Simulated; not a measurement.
# Cs2Ni2Cl6, a composed functional: a self-consistent calculation at fixed positions

Program: an electronic-structure code (development build), plane waves with its own PAW datasets. The cell is a slab in vacuum. It was generated, and needn't be a real material.

## Input

Lengths are in Å, energies in eV and positions fractional. Keys for the starting density, mixing and convergence are left out.

```yaml
crystal:
  lattice:
    - [7.153492, 0.0, 0.0]
    - [-3.873049, -6.352872, 0.0]
    - [0.0, 0.0, 17.29474]
  atoms:
    - { symbol: Cs, position: [0.660861, 0.32478, 0.130038] }
    - { symbol: Cs, position: [0.327949, 0.64275, 0.290101] }
    - { symbol: Ni, position: [0.014157, 0.9979, 0.203062] }
    - { symbol: Ni, position: [0.007429, 1.4e-05, 0.032912] }
    - { symbol: Cl, position: [0.304455, 0.128489, 0.289983] }
    - { symbol: Cl, position: [0.169918, 0.843082, 0.131232] }
    - { symbol: Cl, position: [0.819964, 0.653939, 0.292078] }
    - { symbol: Cl, position: [0.691755, 0.827781, 0.124165] }
    - { symbol: Cl, position: [0.844383, 0.133913, 0.289492] }
    - { symbol: Cl, position: [0.163902, 0.291044, 0.123963] }
kpoints:
  mp_grid: { grid: [3, 3, 1], shift: [0.0, 0.0, 0.0] }
magnetization:
  spin_polarized: false
scf:
  occupations: { method: methfessel_paxton, width: 0.0266 }
  lower_state_search: "off"
hamiltonian:
  pseudopotentials: { kind: paw }
  xc: { exchange: { slater: 0.8, rpbe: 0.2 }, correlation: vwn5 }
basis:
  ecutwfc: 420
```

## Result

- Free energy: -29035.8391 eV per cell, -2903.5839 eV per atom (its zero depends on the PAW datasets)
- Energy extrapolated to zero smearing: -29035.8390 eV per cell
- Valence electrons: 96
- k-points at the start of the run: 5
- Spin: not polarised

Electrons near each atom are the smooth valence density's integral over a sphere (radii in Å: Cs 1.40, Ni 1.38, Cl 1.28). The spheres may overlap, only waves up to 11 Å⁻¹ are summed, and the values aren't ionic charges.

| Atom | Electrons |
|---|---|
| Cs 1 | 6.67 |
| Cs 2 | 6.67 |
| Ni 3 | 17.43 |
| Ni 4 | 17.02 |
| Cl 5 | 6.12 |
| Cl 6 | 6.15 |
| Cl 7 | 6.08 |
| Cl 8 | 6.15 |
| Cl 9 | 6.10 |
| Cl 10 | 6.18 |

Long-wave Fourier components of the smooth valence density, as its integral over the cell times exp(-iG·r), in electrons:

| h k l | d, Å | Re | Im |
|---|---|---|---|
| 0 0 1 | 17.295 | 35.4 | -70.2 |
| 0 0 2 | 8.647 | -23.2 | -30.4 |
| 1 -1 0 | 6.356 | 36.7 | -3.37 |
| 0 1 0 | 6.353 | 35.5 | 0.10 |
| 1 0 0 | 6.108 | 34.1 | -2.39 |
| 1 -1 1 | 5.966 | 19.5 | -24.4 |
| 1 -1 -1 | 5.966 | 24.3 | 19.2 |
| 0 1 1 | 5.963 | 22.3 | -22.2 |
| 0 1 -1 | 5.963 | 21.4 | 19.7 |
| 0 0 3 | 5.765 | -0.34 | 1.95 |
| 1 0 1 | 5.759 | 18.8 | -20.6 |
| 1 0 -1 | 5.759 | 22.6 | 19.5 |
| 1 -1 2 | 5.121 | -2.75 | -15.8 |
| 1 -1 -2 | 5.121 | 3.94 | 16.9 |

This state isn't known to be the ground state.
